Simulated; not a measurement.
# O2H2Li2, a composed functional: a self-consistent calculation at fixed positions

Program: an electronic-structure code (development build), plane waves with its own PAW datasets. The cell is strained, with displaced atoms. It was generated, and needn't be a real material.

## Input

Lengths are in Å, energies in eV and positions fractional. Keys for the starting density, mixing and convergence are left out.

```yaml
crystal:
  lattice:
    - [3.430413, 0.021733, -0.012928]
    - [0.021733, 3.445099, -0.015353]
    - [-0.015801, -0.018765, 4.29402]
  atoms:
    - { symbol: O, position: [8.1e-05, 0.499521, 0.19432] }
    - { symbol: O, position: [0.500614, 0.003942, 0.802987] }
    - { symbol: H, position: [0.99774, 0.500955, 0.409078] }
    - { symbol: H, position: [0.500173, 2.9e-05, 0.589999] }
    - { symbol: Li, position: [0.005203, 0.006306, 0.001134] }
    - { symbol: Li, position: [0.501504, 0.497392, 0.9966] }
kpoints:
  mp_grid: { grid: [4, 3, 3], shift: [0, 0, 0] }
magnetization:
  spin_polarized: false
scf:
  occupations: { method: cold, width: 0.2272 }
hamiltonian:
  pseudopotentials: { kind: paw }
  xc: { preset: r2scan0, exx: 0.158 }
basis:
  ecutwfc: 500
```

## Result

The hybrid ran on the mesh above. Its free energy and density were then corrected to a 5×5×4 mesh, by adding the change that an r2SCAN run showed between the two meshes.

- Free energy: -1583.3866 eV per cell, -263.8978 eV per atom (its zero depends on the PAW datasets)
- Valence electrons: 20
- k-points at the start of the run: 19
- Spin: not polarised

Electrons near each atom are the smooth valence density's integral over a sphere (radii in Å: O 0.95, H 0.66, Li 1.40). The spheres may overlap, only waves up to 11 Å⁻¹ are summed, and the values aren't ionic charges.

| Atom | Electrons |
|---|---|
| O 1 | 5.97 |
| O 2 | 5.98 |
| H 3 | 1.18 |
| H 4 | 1.21 |
| Li 5 | 4.07 |
| Li 6 | 4.07 |

Long-wave Fourier components of the smooth valence density, as the integral over the cell of the density times exp(-iG·r), in electrons:

| h k l | d, Å | Re | Im |
|---|---|---|---|
| 0 0 1 | 4.294 | 7.03 | 0.06 |
| 0 1 0 | 3.445 | 0.00 | -0.25 |
| 1 0 0 | 3.430 | 0.00 | -0.02 |
| 0 1 -1 | 2.699 | -0.16 | -8.75 |
| 1 0 -1 | 2.690 | 0.08 | 8.65 |
| 0 1 1 | 2.675 | 0.02 | 8.41 |
| 1 0 1 | 2.670 | 0.06 | -8.67 |
| 1 1 0 | 2.446 | -5.18 | -0.01 |
| 1 -1 0 | 2.416 | -5.09 | -0.11 |
| 0 0 2 | 2.147 | -1.87 | -0.04 |
| 1 1 -1 | 2.136 | 1.61 | -0.08 |
| 1 1 1 | 2.115 | 1.41 | -0.07 |
| 1 -1 1 | 2.106 | 1.59 | -0.04 |
| 1 -1 -1 | 2.104 | 1.44 | -0.05 |

This state isn't known to be the ground state.
